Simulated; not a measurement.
# Os2F2Fe2Sb2, r2SCAN with spin-orbit coupling: a self-consistent calculation at fixed positions

Program: an electronic-structure code (development build), plane waves with its own PAW datasets. The cell is a known structure type with other elements put in, at an estimated volume. It was generated, and needn't be a real material.

## Input

Lengths are in Å, energies in eV and positions fractional. Keys for the starting density, mixing and convergence are left out.

```yaml
crystal:
  lattice:
    - [3.996844, 0.0, 0.0]
    - [0.0, 3.996844, 0.0]
    - [0.0, 0.0, 8.806151]
  atoms:
    - { symbol: Os, position: [0.75, 0.75, 0.35079], spin: 2, spin_axis: [0.0, 0.0, 1.0] }
    - { symbol: Os, position: [0.25, 0.25, 0.64921], spin: -2, spin_axis: [0.0, 0.0, 1.0] }
    - { symbol: F, position: [0.25, 0.75, 0.5] }
    - { symbol: F, position: [0.75, 0.25, 0.5] }
    - { symbol: Fe, position: [0.25, 0.75, 0.0], spin: 4, spin_axis: [0.0, 0.0, 1.0] }
    - { symbol: Fe, position: [0.75, 0.25, 0.0], spin: -4, spin_axis: [0.0, 0.0, 1.0] }
    - { symbol: Sb, position: [0.25, 0.25, 0.16604] }
    - { symbol: Sb, position: [0.75, 0.75, 0.83396] }
kpoints:
  mp_grid: { grid: [5, 5, 2], shift: [0.5, 0.5, 0.0] }
magnetization:
  noncollinear: true
  spin_orbit: true
scf:
  occupations: { method: fermi_dirac }
hamiltonian:
  pseudopotentials: { kind: paw_fr }
  xc: r2scan
basis:
  ecutwfc: 500
```

## Result

- Free energy: -46299.9273 eV per cell, -5787.4909 eV per atom (its zero depends on the PAW datasets)
- Energy extrapolated to zero smearing: -46299.8537 eV per cell
- Valence electrons: 108
- k-points at the start of the run: 18
- Spin: spinor wavefunctions
- Total spin moment of the cell: about (0.0, 0.0, 0.0) μB

Electrons near each atom are the smooth valence density's integral over a sphere (radii in Å: Os 1.40, F 0.96, Fe 1.40, Sb 1.40). The spheres may overlap, only waves up to 11 Å⁻¹ are summed, and the values aren't ionic charges. The spin moments are the program's own, under a smooth weight round each atom that overlaps its neighbours', so an atom can show some of a neighbour's spin and they needn't add up to the total.

| Atom | Electrons | Spin moment (x, y, z), μB |
|---|---|---|
| Os 1 | 14.17 | 0.00, 0.00, -2.01 |
| Os 2 | 14.17 | 0.00, 0.00, 2.01 |
| F 3 | 6.69 | 0.00, 0.00, 0.01 |
| F 4 | 6.69 | 0.00, 0.00, -0.01 |
| Fe 5 | 15.81 | 0.00, 0.00, 2.45 |
| Fe 6 | 15.81 | 0.00, 0.00, -2.45 |
| Sb 7 | 13.38 | 0.00, 0.00, 0.00 |
| Sb 8 | 13.38 | 0.00, 0.00, 0.00 |

Long-wave Fourier components of the smooth valence density, as its integral over the cell times exp(-iG·r), in electrons:

| h k l | d, Å | Re | Im |
|---|---|---|---|
| 0 0 1 | 8.806 | 13.4 | 0.00 |
| 0 0 2 | 4.403 | 20.9 | 0.00 |
| 0 1 1 | 3.639 | -0.43 | 0.00 |
| 0 1 -1 | 3.639 | 0.43 | 0.00 |
| 1 0 1 | 3.639 | -0.46 | 0.00 |
| 1 0 -1 | 3.639 | 0.46 | 0.00 |
| 0 1 2 | 2.959 | -32.2 | 0.00 |
| 0 1 -2 | 2.959 | 32.2 | 0.00 |
| 1 0 2 | 2.959 | -32.2 | 0.00 |
| 1 0 -2 | 2.959 | 32.2 | 0.00 |
| 0 0 3 | 2.935 | 11.3 | 0.00 |
| 1 1 0 | 2.826 | -1.40 | 0.00 |
| 1 -1 0 | 2.826 | 1.40 | 0.00 |
| 1 1 1 | 2.691 | 12.5 | 0.00 |

This state isn't known to be the ground state.
